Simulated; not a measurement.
# Sn2Ti2, HSE06 with spin-orbit coupling: a self-consistent calculation at fixed positions

Program: an electronic-structure code (development build), plane waves with its own PAW datasets. The cell is a known structure type with other elements put in, at an estimated volume. It was generated, and needn't be a real material.

## Input

Lengths are in Å, energies in eV and positions fractional. Keys for the starting density, mixing and convergence are left out.

```yaml
crystal:
  lattice:
    - [3.61225, 0.0, 0.0]
    - [-1.806125, 3.128301, 0.0]
    - [0.0, 0.0, 6.020103]
  atoms:
    - { symbol: Sn, position: [0.3333, 0.6667, 0.25] }
    - { symbol: Sn, position: [0.6666, 0.3333, 0.75] }
    - { symbol: Ti, position: [0.0, 0.0, 0.0], spin: 1, spin_axis: [0.0, 0.0, 1.0] }
    - { symbol: Ti, position: [0.0, 0.0, 0.5], spin: 1, spin_axis: [0.0, 0.0, 1.0] }
kpoints:
  mp_grid: { grid: [4, 4, 2], shift: [0, 0, 0] }
magnetization:
  noncollinear: true
  spin_orbit: true
scf:
  occupations: { method: fermi_dirac }
hamiltonian:
  pseudopotentials: { kind: paw_fr }
  xc: hse06
basis:
  ecutwfc: 420
```

## Result

The hybrid ran on the mesh above. Its free energy and density were then corrected to a 6×6×3 mesh, by adding the change that a PBE run showed between the two meshes.

- Free energy: -17048.9946 eV per cell, -4262.2486 eV per atom (its zero depends on the PAW datasets)
- Valence electrons: 52
- k-points at the start of the run: 20
- Spin: spinor wavefunctions, with every site's spin moment under 0.01 μB

Electrons near each atom are the smooth valence density's integral over a sphere (radii in Å: Sn 1.40, Ti 1.40). The spheres may overlap, only waves up to 11 Å⁻¹ are summed, and the values aren't ionic charges.

| Atom | Electrons |
|---|---|
| Sn 1 | 12.89 |
| Sn 2 | 12.89 |
| Ti 3 | 11.33 |
| Ti 4 | 11.33 |

Long-wave Fourier components of the smooth valence density, as its integral over the cell times exp(-iG·r), in electrons:

| h k l | d, Å | Re | Im |
|---|---|---|---|
| 0 1 0 | 3.128 | 6.65 | 0.00 |
| 1 0 0 | 3.128 | 6.65 | 0.00 |
| 1 -1 0 | 3.128 | 6.65 | 0.00 |
| 0 0 2 | 3.010 | -2.07 | 0.00 |
| 0 1 1 | 2.776 | 13.2 | 0.00 |
| 0 1 -1 | 2.776 | -13.2 | 0.00 |
| 1 0 1 | 2.776 | -13.2 | 0.00 |
| 1 0 -1 | 2.776 | 13.2 | 0.00 |
| 1 -1 1 | 2.776 | 13.2 | 0.00 |
| 1 -1 -1 | 2.776 | -13.2 | 0.00 |
| 0 1 2 | 2.169 | 16.2 | 0.00 |
| 0 1 -2 | 2.169 | 16.2 | 0.00 |
| 1 0 2 | 2.169 | 16.2 | 0.00 |
| 1 0 -2 | 2.169 | 16.2 | 0.00 |

This state isn't known to be the ground state.
